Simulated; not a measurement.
# Ru4Se8, PBE: a self-consistent calculation at fixed positions

Program: an electronic-structure code (development build), plane waves with its own PAW datasets. The cell is a known structure type with other elements put in, then strained and with its atoms displaced. It was generated, and needn't be a real material.

## Input

Lengths are in Å, energies in eV and positions fractional. Keys for the starting density, mixing and convergence are left out.

```yaml
crystal:
  lattice:
    - [5.764067, -0.00022, -0.080313]
    - [-0.00022, 5.881237, 0.036698]
    - [-0.080313, 0.036698, 5.969043]
  atoms:
    - { symbol: Ru, position: [0.000717, 0.005211, 0.003214] }
    - { symbol: Ru, position: [0.508874, 0.997424, 0.504671] }
    - { symbol: Ru, position: [0.501824, 0.503432, 0.995548] }
    - { symbol: Ru, position: [0.002203, 0.501428, 0.503004] }
    - { symbol: Se, position: [0.396339, 0.390165, 0.390041] }
    - { symbol: Se, position: [0.11146, 0.614925, 0.891215] }
    - { symbol: Se, position: [0.890897, 0.11652, 0.614797] }
    - { symbol: Se, position: [0.61642, 0.883463, 0.109017] }
    - { symbol: Se, position: [0.614731, 0.609542, 0.607736] }
    - { symbol: Se, position: [0.894802, 0.387581, 0.105331] }
    - { symbol: Se, position: [0.109605, 0.893795, 0.382387] }
    - { symbol: Se, position: [0.386482, 0.111808, 0.886715] }
kpoints:
  mp_grid: { grid: [3, 3, 3], shift: [0.0, 0.5, 0.5] }
magnetization:
  spin_polarized: false
scf:
  occupations: { method: fermi_dirac }
  lower_state_search: "off"
hamiltonian:
  pseudopotentials: { kind: paw }
  xc: pbe
basis:
  ecutwfc: 420
```

## Result

- Free energy: -67270.7984 eV per cell, -5605.8999 eV per atom (its zero depends on the PAW datasets)
- Energy extrapolated to zero smearing: -67270.7979 eV per cell
- Valence electrons: 192
- k-points at the start of the run: 14
- Spin: not polarised

Electrons near each atom are the smooth valence density's integral over a sphere (radii in Å: Ru 1.40, Se 1.40). The spheres may overlap, only waves up to 11 Å⁻¹ are summed, and the values aren't ionic charges.

| Atom | Electrons |
|---|---|
| Ru 1 | 15.55 |
| Ru 2 | 15.46 |
| Ru 3 | 15.48 |
| Ru 4 | 15.45 |
| Se 5 | 15.39 |
| Se 6 | 15.42 |
| Se 7 | 15.41 |
| Se 8 | 15.37 |
| Se 9 | 15.47 |
| Se 10 | 15.42 |
| Se 11 | 15.36 |
| Se 12 | 15.37 |

Long-wave Fourier components of the smooth valence density, as its integral over the cell times exp(-iG·r), in electrons:

| h k l | d, Å | Re | Im |
|---|---|---|---|
| 0 0 1 | 5.967 | 0.77 | 0.97 |
| 0 1 0 | 5.881 | -0.26 | -0.04 |
| 1 0 0 | 5.763 | 0.77 | 1.16 |
| 0 1 1 | 4.215 | 1.42 | -0.14 |
| 1 0 -1 | 4.203 | 1.60 | -0.33 |
| 0 1 -1 | 4.163 | -0.67 | 1.01 |
| 1 1 0 | 4.116 | 0.48 | -1.15 |
| 1 -1 0 | 4.115 | 1.35 | 1.02 |
| 1 0 1 | 4.090 | 1.23 | -1.70 |
| 1 -1 -1 | 3.433 | 1.37 | 2.14 |
| 1 1 -1 | 3.406 | 0.75 | 0.21 |
| 1 1 1 | 3.371 | 1.43 | -1.78 |
| 1 -1 1 | 3.344 | 1.07 | -1.16 |
| 0 0 2 | 2.983 | 53.9 | -0.49 |

This state isn't known to be the ground state.
